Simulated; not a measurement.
# W2O4, PBEsol: a self-consistent calculation at fixed positions

Program: an electronic-structure code (development build), plane waves with its own PAW datasets. The cell matches entry 5910153 of the Crystallography Open Database, at 0.988 times its volume per atom.

## Input

Lengths are in Å, energies in eV and positions fractional. Keys for the starting density, mixing and convergence are left out.

```yaml
crystal:
  lattice:
    - [4.840941, 0.0, 0.0]
    - [0.0, 4.840941, 0.0]
    - [0.0, 0.0, 2.759137]
  atoms:
    - { symbol: W, position: [0.0, 0.0, 0.0], spin: 1, spin_axis: [0.0, 0.0, 1.0] }
    - { symbol: W, position: [0.5, 0.5, 0.5], spin: -1, spin_axis: [0.0, 0.0, 1.0] }
    - { symbol: O, position: [0.3, 0.3, 0.0] }
    - { symbol: O, position: [0.2, 0.8, 0.5] }
    - { symbol: O, position: [0.7, 0.7, 0.0] }
    - { symbol: O, position: [0.8, 0.2, 0.5] }
kpoints:
  mp_grid: { grid: [4, 4, 6], shift: [0.0, 0.0, 0.5] }
magnetization:
  noncollinear: true
  spin_orbit: false
scf:
  occupations: { method: cold, width: 0.0207 }
hamiltonian:
  pseudopotentials: { kind: paw }
  xc: pbesol
basis:
  ecutwfc: 420
```

## Result

- Free energy: -22756.8795 eV per cell, -3792.8132 eV per atom (its zero depends on the PAW datasets)
- Energy extrapolated to zero smearing: -22756.8795 eV per cell
- Valence electrons: 52
- k-points at the start of the run: 96 (the crystal's symmetry wasn't imposed)
- Spin: spinor wavefunctions
- Total spin moment of the cell: about (0.0, 0.0, 0.1) μB

Electrons near each atom are the smooth valence density's integral over a sphere (radii in Å: W 1.40, O 0.95). The spheres may overlap, only waves up to 11 Å⁻¹ are summed, and the values aren't ionic charges. The spin moments are the program's own, under a smooth weight round each atom that overlaps its neighbours', so an atom can show some of a neighbour's spin and they needn't add up to the total.

| Atom | Electrons | Spin moment (x, y, z), μB |
|---|---|---|
| W 1 | 13.40 | 0.00, 0.00, 0.03 |
| W 2 | 13.40 | 0.00, 0.00, 0.02 |
| O 3 | 5.86 | 0.00, 0.00, 0.01 |
| O 4 | 5.86 | 0.00, 0.00, 0.01 |
| O 5 | 5.86 | 0.00, 0.00, 0.01 |
| O 6 | 5.86 | 0.00, 0.00, 0.01 |

Long-wave Fourier components of the smooth valence density, as its integral over the cell times exp(-iG·r), in electrons:

| h k l | d, Å | Re | Im |
|---|---|---|---|
| 1 1 0 | 3.423 | 18.3 | 0.00 |
| 1 -1 0 | 3.423 | 18.3 | 0.00 |
| 0 2 0 | 2.421 | -1.02 | 0.00 |
| 2 0 0 | 2.421 | -1.02 | 0.00 |
| 0 1 1 | 2.397 | 6.23 | 0.00 |
| 0 1 -1 | 2.397 | 6.23 | 0.00 |
| 1 0 1 | 2.397 | 6.23 | 0.00 |
| 1 0 -1 | 2.397 | 6.23 | 0.00 |
| 1 2 0 | 2.165 | 7.56 | 0.00 |
| 1 -2 0 | 2.165 | -7.56 | 0.00 |
| 2 1 0 | 2.165 | 7.56 | 0.00 |
| 2 -1 0 | 2.165 | -7.56 | 0.00 |
| 1 1 1 | 2.148 | -11.9 | 0.00 |
| 1 1 -1 | 2.148 | -11.9 | 0.00 |

This state isn't known to be the ground state.
